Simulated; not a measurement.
# HgCa, revPBE: a self-consistent calculation at fixed positions

Program: an electronic-structure code (development build), plane waves with its own PAW datasets. The cell is a known structure type with other elements put in, then strained and with its atoms displaced. It was generated, and needn't be a real material.

## Input

Lengths are in Å, energies in eV and positions fractional. Keys for the starting density, mixing and convergence are left out.

```yaml
crystal:
  lattice:
    - [3.872589, 0.002748, -0.005783]
    - [0.002748, 3.869552, 0.0059]
    - [-0.005783, 0.0059, 3.869263]
  atoms:
    - { symbol: Hg, position: [0.035138, 0.872596, 0.984703] }
    - { symbol: Ca, position: [0.544253, 0.542292, 0.505692] }
kpoints:
  mp_grid: { grid: [5, 5, 5], shift: [0.0, 0.0, 0.0] }
magnetization:
  spin_polarized: false
scf:
  occupations: { method: tetrahedron }
  lower_state_search: "off"
hamiltonian:
  pseudopotentials: { kind: paw }
  xc: revpbe
basis:
  ecutwfc: 420
```

## Result

- Free energy: -15644.5762 eV per cell, -7822.2881 eV per atom (its zero depends on the PAW datasets)
- Valence electrons: 30
- k-points at the start of the run: 63
- Spin: not polarised

Electrons near each atom are the smooth valence density's integral over a sphere (radii in Å: Hg 1.40, Ca 1.40). The spheres may overlap, only waves up to 11 Å⁻¹ are summed, and the values aren't ionic charges.

| Atom | Electrons |
|---|---|
| Hg 1 | 18.62 |
| Ca 2 | 8.43 |

Long-wave Fourier components of the smooth valence density, as its integral over the cell times exp(-iG·r), in electrons:

| h k l | d, Å | Re | Im |
|---|---|---|---|
| 1 0 0 | 3.873 | 8.13 | -1.43 |
| 0 1 0 | 3.869 | 3.92 | 12.5 |
| 0 0 1 | 3.869 | 8.16 | 1.68 |
| 1 0 -1 | 2.741 | 15.9 | -4.81 |
| 0 1 1 | 2.740 | 12.1 | 7.45 |
| 1 1 0 | 2.739 | 14.0 | 3.64 |
| 1 -1 0 | 2.735 | 11.1 | -9.84 |
| 1 0 1 | 2.733 | 16.2 | -3.00 |
| 0 1 -1 | 2.732 | 13.7 | 6.25 |
| 1 -1 -1 | 2.238 | -0.29 | -8.25 |
| 1 1 1 | 2.236 | 3.50 | 8.00 |
| 1 1 -1 | 2.236 | 4.31 | 6.28 |
| 1 -1 1 | 2.229 | 1.20 | -7.01 |
| 2 0 0 | 1.936 | 9.55 | -4.94 |

This state isn't known to be the ground state.
